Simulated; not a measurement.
# Ir, r2SCAN +U: a self-consistent calculation at fixed positions

Program: an electronic-structure code (development build), plane waves with its own PAW datasets. The cell is a known structure type with other elements put in, then strained and with its atoms displaced. It was generated, and needn't be a real material.

## Input

Lengths are in Å, energies in eV and positions fractional. Keys for the starting density, mixing and convergence are left out.

```yaml
crystal:
  lattice:
    - [-0.000349, 1.908175, 1.905865]
    - [1.90418, 0.002324, 1.903192]
    - [1.906137, 1.90746, 0.000366]
  atoms:
    - { symbol: Ir, position: [0.005764, 0.029989, 0.994882] }
kpoints:
  mp_grid: { grid: [8, 8, 8], shift: [0.5, 0.0, 0.5] }
magnetization:
  spin_polarized: false
scf:
  occupations: { method: fermi_dirac, width: 0.1214 }
  lower_state_search: "off"
hamiltonian:
  pseudopotentials: { kind: paw }
  xc: r2scan
  hubbard:
    projectors: all-electron-ortho-atomic
    sites: [{ species: Ir, l: d, u_eff: 1.21 }]
basis:
  ecutwfc: 500
```

## Result

- Free energy: -11947.7515 eV per cell, -11947.7515 eV per atom (its zero depends on the PAW datasets)
- Energy extrapolated to zero smearing: -11947.7330 eV per cell
- Valence electrons: 17
- k-points at the start of the run: 256
- Spin: not polarised

Electrons near each atom are the smooth valence density's integral over a sphere (radii in Å: Ir 1.40). The spheres may overlap, only waves up to 11 Å⁻¹ are summed, and the values aren't ionic charges.

| Atom | Electrons |
|---|---|
| Ir 1 | 16.31 |

Eigenvalues of the Hubbard occupation matrices (for one spin):

- Ir 1 5d: 0.73 0.76 0.76 0.84 0.86

Long-wave Fourier components of the smooth valence density, as its integral over the cell times exp(-iG·r), in electrons:

| h k l | d, Å | Re | Im |
|---|---|---|---|
| 1 0 0 | 2.202 | 6.68 | -0.24 |
| 1 1 1 | 2.201 | 6.56 | -1.28 |
| 0 0 1 | 2.201 | 6.68 | 0.21 |
| 0 1 0 | 2.197 | 6.55 | -1.25 |
| 1 0 1 | 1.907 | 5.18 | -0.02 |
| 0 1 1 | 1.905 | 5.12 | -0.81 |
| 1 1 0 | 1.904 | 5.05 | -1.15 |
| 2 1 1 | 1.349 | 1.98 | -0.46 |
| 1 1 2 | 1.348 | 2.00 | -0.32 |
| 1 0 -1 | 1.348 | 2.01 | -0.14 |
| 1 -1 0 | 1.347 | 2.00 | 0.31 |
| 0 1 -1 | 1.346 | 1.97 | -0.44 |
| 1 2 1 | 1.346 | 1.86 | -0.74 |
| 2 1 2 | 1.150 | 0.95 | -0.19 |

This state isn't known to be the ground state.
